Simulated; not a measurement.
# Mn4O8H4, a composed functional +U: a self-consistent calculation at fixed positions

Program: an electronic-structure code (development build), plane waves with its own PAW datasets. The cell is strained, with displaced atoms. It was generated, and needn't be a real material.

## Input

Lengths are in Å, energies in eV and positions fractional. Keys for the starting density, mixing and convergence are left out.

```yaml
crystal:
  lattice:
    - [10.479367, -0.034222, -0.011665]
    - [-0.009211, 2.843906, -0.006844]
    - [-0.00498, -0.010855, 4.568863]
  atoms:
    - { symbol: Mn, position: [0.142752, 0.250834, 0.953013] }
    - { symbol: Mn, position: [0.358436, 0.75253, 0.451162] }
    - { symbol: Mn, position: [0.639657, 0.252015, 0.549033] }
    - { symbol: Mn, position: [0.861735, 0.748126, 0.057594] }
    - { symbol: O, position: [0.812006, 0.253234, 0.299204] }
    - { symbol: O, position: [0.684398, 0.735405, 0.792453] }
    - { symbol: O, position: [0.31333, 0.244047, 0.206167] }
    - { symbol: O, position: [0.188065, 0.754052, 0.708231] }
    - { symbol: O, position: [0.932515, 0.237769, 0.807738] }
    - { symbol: O, position: [0.571906, 0.748819, 0.310284] }
    - { symbol: O, position: [0.430511, 0.246596, 0.695498] }
    - { symbol: O, position: [0.068535, 0.750026, 0.194349] }
    - { symbol: H, position: [0.896204, 0.254592, 0.61188] }
    - { symbol: H, position: [0.60583, 0.754327, 0.103837] }
    - { symbol: H, position: [0.395173, 0.233581, 0.893173] }
    - { symbol: H, position: [0.101635, 0.760929, 0.391193] }
kpoints:
  mp_grid: { grid: [2, 6, 4], shift: [0.5, 0.5, 0.0] }
magnetization:
  spin_polarized: false
scf:
  occupations: { method: cold, width: 0.011 }
  lower_state_search: "off"
hamiltonian:
  pseudopotentials: { kind: paw }
  xc: { exchange: r2scan, correlation: pbesol }
  hubbard:
    projectors: all-electron-ortho-atomic
    sites: [{ species: Mn, l: d, u_eff: 2.25 }]
basis:
  ecutwfc: 500
```

## Result

- Free energy: -20246.7680 eV per cell, -1265.4230 eV per atom (its zero depends on the PAW datasets)
- Energy extrapolated to zero smearing: -20246.7680 eV per cell
- Valence electrons: 112
- k-points at the start of the run: 24
- Spin: not polarised

Electrons near each atom are the smooth valence density's integral over a sphere (radii in Å: Mn 1.40, O 0.95, H 0.66). The spheres may overlap, only waves up to 11 Å⁻¹ are summed, and the values aren't ionic charges.

| Atom | Electrons |
|---|---|
| Mn 1 | 15.20 |
| Mn 2 | 15.20 |
| Mn 3 | 15.34 |
| Mn 4 | 15.13 |
| O 5 | 5.78 |
| O 6 | 5.79 |
| O 7 | 5.79 |
| O 8 | 5.79 |
| O 9 | 5.96 |
| O 10 | 5.96 |
| O 11 | 5.95 |
| O 12 | 5.97 |
| H 13 | 1.05 |
| H 14 | 0.96 |
| H 15 | 1.04 |
| H 16 | 1.08 |

Eigenvalues of the Hubbard occupation matrices (for one spin):

- Mn 1 3d: 0.14 0.19 0.31 0.98 0.99
- Mn 2 3d: 0.13 0.18 0.31 0.98 0.99
- Mn 3 3d: 0.12 0.21 0.29 0.98 0.99
- Mn 4 3d: 0.13 0.20 0.30 0.98 0.99

Long-wave Fourier components of the smooth valence density, as its integral over the cell times exp(-iG·r), in electrons:

| h k l | d, Å | Re | Im |
|---|---|---|---|
| 1 0 0 | 10.479 | -0.08 | -0.33 |
| 2 0 0 | 5.240 | -10.6 | -0.24 |
| 0 0 1 | 4.569 | -0.33 | -0.61 |
| 1 0 -1 | 4.191 | 31.1 | 0.07 |
| 1 0 1 | 4.185 | 32.1 | -1.37 |
| 3 0 0 | 3.493 | 0.81 | 1.37 |
| 2 0 -1 | 3.447 | -11.3 | -0.16 |
| 2 0 1 | 3.440 | 11.8 | 0.25 |
| 0 1 0 | 2.844 | 0.12 | 0.07 |
| 3 0 -1 | 2.778 | -26.3 | -0.07 |
| 3 0 1 | 2.772 | -26.3 | 0.64 |
| 1 -1 0 | 2.749 | 0.31 | -1.14 |
| 1 1 0 | 2.740 | 0.08 | -0.69 |
| 4 0 0 | 2.620 | -39.4 | 0.67 |

A later search on this cell and these settings reached a state 15 meV per atom lower, so the state above isn't the ground state.
